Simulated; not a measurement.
# BaO4Cl2Sb2, a composed functional: a self-consistent calculation at fixed positions

Program: an electronic-structure code (development build), plane waves with its own PAW datasets. The cell is a crystal's, with a point defect. It was generated, and needn't be a real material.

## Input

Lengths are in Å, energies in eV and positions fractional. Keys for the starting density, mixing and convergence are left out.

```yaml
crystal:
  lattice:
    - [6.128024, -0.027463, 0.029053]
    - [3.094046, -6.503159, -0.001767]
    - [-0.027389, -0.014046, -5.557628]
  atoms:
    - { symbol: Ba, position: [0.128633, 0.753147, 0.244832] }
    - { symbol: O, position: [0.272733, 0.003169, 0.003678] }
    - { symbol: O, position: [0.705274, 0.01087, 0.495686] }
    - { symbol: O, position: [0.717486, 0.997237, 0.000713] }
    - { symbol: O, position: [0.271958, 0.010257, 0.498441] }
    - { symbol: Cl, position: [0.237039, 0.505648, 0.749299] }
    - { symbol: Cl, position: [0.756375, 0.488616, 0.238513] }
    - { symbol: Sb, position: [0.565924, 0.869474, 0.749828] }
    - { symbol: Sb, position: [0.4242, 0.135379, 0.247425] }
kpoints:
  mp_grid: { grid: [2, 2, 2], shift: [0, 0, 0] }
magnetization:
  spin_polarized: false
scf:
  occupations: { method: fermi_dirac }
hamiltonian:
  pseudopotentials: { kind: paw }
  xc:
    exchange: pbe
    correlation: pbe
    exx: { coeff: 0.485, omega: 0.288 }
total_charge: 1
basis:
  ecutwfc: 420
```

## Result

The hybrid ran on the mesh above. Its free energy and density were then corrected to a 3×3×3 mesh, by adding the change that a PBE run showed between the two meshes.

- Free energy: -23375.9494 eV per cell, -2597.3277 eV per atom (its zero depends on the PAW datasets)
- Valence electrons: 77
- k-points at the start of the run: 8
- Spin: not polarised

Electrons near each atom are the smooth valence density's integral over a sphere (radii in Å: Ba 1.40, O 0.95, Cl 1.28, Sb 1.40). The spheres may overlap, only waves up to 11 Å⁻¹ are summed, and the values aren't ionic charges.

| Atom | Electrons |
|---|---|
| Ba 1 | 7.28 |
| O 2 | 5.59 |
| O 3 | 5.60 |
| O 4 | 5.60 |
| O 5 | 5.59 |
| Cl 6 | 6.11 |
| Cl 7 | 6.04 |
| Sb 8 | 12.80 |
| Sb 9 | 12.90 |

Long-wave Fourier components of the smooth valence density, as its integral over the cell times exp(-iG·r), in electrons:

| h k l | d, Å | Re | Im |
|---|---|---|---|
| 0 1 0 | 6.489 | 27.9 | 6.10 |
| 1 1 0 | 5.561 | -21.7 | 4.09 |
| 0 0 1 | 5.557 | 0.80 | -7.00 |
| 1 0 0 | 5.522 | -20.4 | -5.70 |
| 0 1 1 | 4.232 | -10.9 | 0.40 |
| 0 1 -1 | 4.210 | 10.5 | 1.02 |
| 1 1 -1 | 3.944 | -1.60 | 3.60 |
| 1 0 -1 | 3.938 | 3.39 | 3.69 |
| 1 1 1 | 3.918 | 1.87 | -4.03 |
| 1 0 1 | 3.896 | -2.69 | -3.12 |
| 1 2 0 | 3.549 | -14.2 | 3.26 |
| 1 -1 0 | 3.519 | -13.4 | -3.60 |
| 0 2 0 | 3.245 | 20.8 | -0.85 |
| 2 1 0 | 3.064 | 11.5 | -0.12 |

This state isn't known to be the ground state.
